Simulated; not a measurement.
# Ba2Zr2O12, a composed functional: a self-consistent calculation at fixed positions

Program: an electronic-structure code (development build), plane waves with its own PAW datasets. The cell is a known structure type with other elements put in, at an estimated volume. It was generated, and needn't be a real material.

## Input

Lengths are in Å, energies in eV and positions fractional. Keys for the starting density, mixing and convergence are left out.

```yaml
crystal:
  lattice:
    - [3.679071, 5.439814, 0.0]
    - [3.679071, -5.439814, 0.0]
    - [0.0, 0.0, -5.279355]
  atoms:
    - { symbol: Ba, position: [0.25, 0.75, 0.5584] }
    - { symbol: Ba, position: [0.75, 0.25, 0.4416] }
    - { symbol: Zr, position: [0.25, 0.25, 0.0] }
    - { symbol: Zr, position: [0.75, 0.75, 0.0] }
    - { symbol: O, position: [0.43, 0.57, 0.847] }
    - { symbol: O, position: [0.07, 0.93, 0.847] }
    - { symbol: O, position: [0.57, 0.43, 0.153] }
    - { symbol: O, position: [0.93, 0.07, 0.153] }
    - { symbol: O, position: [0.677, 0.927, 0.753] }
    - { symbol: O, position: [0.823, 0.573, 0.753] }
    - { symbol: O, position: [0.927, 0.677, 0.247] }
    - { symbol: O, position: [0.573, 0.823, 0.247] }
    - { symbol: O, position: [0.323, 0.073, 0.247] }
    - { symbol: O, position: [0.177, 0.427, 0.247] }
    - { symbol: O, position: [0.073, 0.323, 0.753] }
    - { symbol: O, position: [0.427, 0.177, 0.753] }
kpoints:
  mp_grid: { grid: [3, 3, 4], shift: [0.0, 0.0, 0.5] }
magnetization:
  spin_polarized: false
scf:
  occupations: { method: fermi_dirac }
  lower_state_search: "off"
hamiltonian:
  pseudopotentials: { kind: paw }
  xc: { exchange: slater, correlation: pbe }
basis:
  ecutwfc: 420
```

## Result

- Free energy: -26050.6502 eV per cell, -1628.1656 eV per atom (its zero depends on the PAW datasets)
- Energy extrapolated to zero smearing: -26050.3102 eV per cell
- Valence electrons: 116
- k-points at the start of the run: 8
- Spin: not polarised

Electrons near each atom are the smooth valence density's integral over a sphere (radii in Å: Ba 1.40, Zr 1.40, O 0.95). The spheres may overlap, only waves up to 11 Å⁻¹ are summed, and the values aren't ionic charges.

| Atom | Electrons |
|---|---|
| Ba 1 | 7.44 |
| Ba 2 | 7.44 |
| Zr 3 | 11.52 |
| Zr 4 | 11.52 |
| O 5 | 5.41 |
| O 6 | 5.41 |
| O 7 | 5.41 |
| O 8 | 5.41 |
| O 9 | 5.44 |
| O 10 | 5.44 |
| O 11 | 5.44 |
| O 12 | 5.44 |
| O 13 | 5.44 |
| O 14 | 5.44 |
| O 15 | 5.44 |
| O 16 | 5.44 |

Long-wave Fourier components of the smooth valence density, as its integral over the cell times exp(-iG·r), in electrons:

| h k l | d, Å | Re | Im |
|---|---|---|---|
| 1 -1 0 | 5.440 | 18.6 | 0.00 |
| 0 0 1 | 5.279 | 18.9 | 0.00 |
| 1 0 1 | 3.990 | 1.57 | 0.00 |
| 1 0 -1 | 3.990 | -1.57 | 0.00 |
| 0 1 1 | 3.990 | -1.57 | 0.00 |
| 0 1 -1 | 3.990 | 1.57 | 0.00 |
| 1 -1 1 | 3.788 | 31.0 | 0.00 |
| 1 -1 -1 | 3.788 | 31.0 | 0.00 |
| 1 1 0 | 3.679 | -16.6 | 0.00 |
| 2 0 0 | 3.047 | -7.95 | 0.00 |
| 0 2 0 | 3.047 | -7.95 | 0.00 |
| 1 1 1 | 3.018 | -9.00 | 0.00 |
| 1 1 -1 | 3.018 | -9.00 | 0.00 |
| 2 -1 1 | 2.769 | 3.41 | 0.00 |

This state isn't known to be the ground state.
